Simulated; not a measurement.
# V3In6, r2SCAN: a self-consistent calculation at fixed positions

Program: an electronic-structure code (development build), plane waves with its own PAW datasets. The cell is a known structure type with other elements put in, then strained and with its atoms displaced. It was generated, and needn't be a real material.

## Input

Lengths are in Å, energies in eV and positions fractional. Keys for the starting density, mixing and convergence are left out.

```yaml
crystal:
  lattice:
    - [5.358801, -0.054816, -0.114849]
    - [-2.726873, 4.635553, 0.076888]
    - [-0.159981, 0.031306, 7.319375]
  atoms:
    - { symbol: V, position: [0.476464, 0.471112, 0.150021] }
    - { symbol: V, position: [0.016742, 0.498485, 0.812671] }
    - { symbol: V, position: [0.456797, 0.947562, 0.485735] }
    - { symbol: In, position: [0.820015, 0.16614, 0.140827] }
    - { symbol: In, position: [0.719751, 0.866909, 0.820458] }
    - { symbol: In, position: [0.83346, 0.718506, 0.466964] }
    - { symbol: In, position: [0.18503, 0.843795, 0.21795] }
    - { symbol: In, position: [0.316383, 0.139114, 0.845557] }
    - { symbol: In, position: [0.205035, 0.330837, 0.415062] }
kpoints:
  mp_grid: { grid: [4, 4, 3], shift: [0.0, 0.5, 0.5] }
magnetization:
  spin_polarized: false
scf:
  occupations: { method: fermi_dirac }
  lower_state_search: "off"
hamiltonian:
  pseudopotentials: { kind: paw }
  xc: r2scan
basis:
  ecutwfc: 500
```

## Result

- Free energy: -42415.2822 eV per cell, -4712.8091 eV per atom (its zero depends on the PAW datasets)
- Energy extrapolated to zero smearing: -42415.0949 eV per cell
- Valence electrons: 117
- k-points at the start of the run: 24
- Spin: not polarised

Electrons near each atom are the smooth valence density's integral over a sphere (radii in Å: V 1.40, In 1.40). The spheres may overlap, only waves up to 11 Å⁻¹ are summed, and the values aren't ionic charges.

| Atom | Electrons |
|---|---|
| V 1 | 12.10 |
| V 2 | 11.70 |
| V 3 | 12.08 |
| In 4 | 11.66 |
| In 5 | 11.61 |
| In 6 | 11.72 |
| In 7 | 11.88 |
| In 8 | 11.56 |
| In 9 | 11.82 |

Long-wave Fourier components of the smooth valence density, as its integral over the cell times exp(-iG·r), in electrons:

| h k l | d, Å | Re | Im |
|---|---|---|---|
| 0 0 1 | 7.314 | -0.44 | -8.34 |
| 1 -1 0 | 4.671 | 3.54 | 0.81 |
| 0 1 0 | 4.607 | 6.03 | 1.92 |
| 1 0 0 | 4.589 | -0.04 | -5.92 |
| 1 -1 -1 | 4.013 | 0.56 | 5.20 |
| 1 0 -1 | 3.947 | 7.51 | -0.23 |
| 0 1 1 | 3.912 | -5.43 | -8.29 |
| 0 1 -1 | 3.885 | -0.77 | -13.2 |
| 1 -1 1 | 3.864 | -0.88 | -1.70 |
| 1 0 1 | 3.831 | -5.25 | 8.02 |
| 0 0 2 | 3.657 | -6.57 | 13.6 |
| 1 -1 -2 | 2.939 | 1.73 | -2.96 |
| 1 0 -2 | 2.907 | -15.8 | -3.10 |
| 0 1 2 | 2.875 | 1.38 | 3.33 |

This state isn't known to be the ground state.
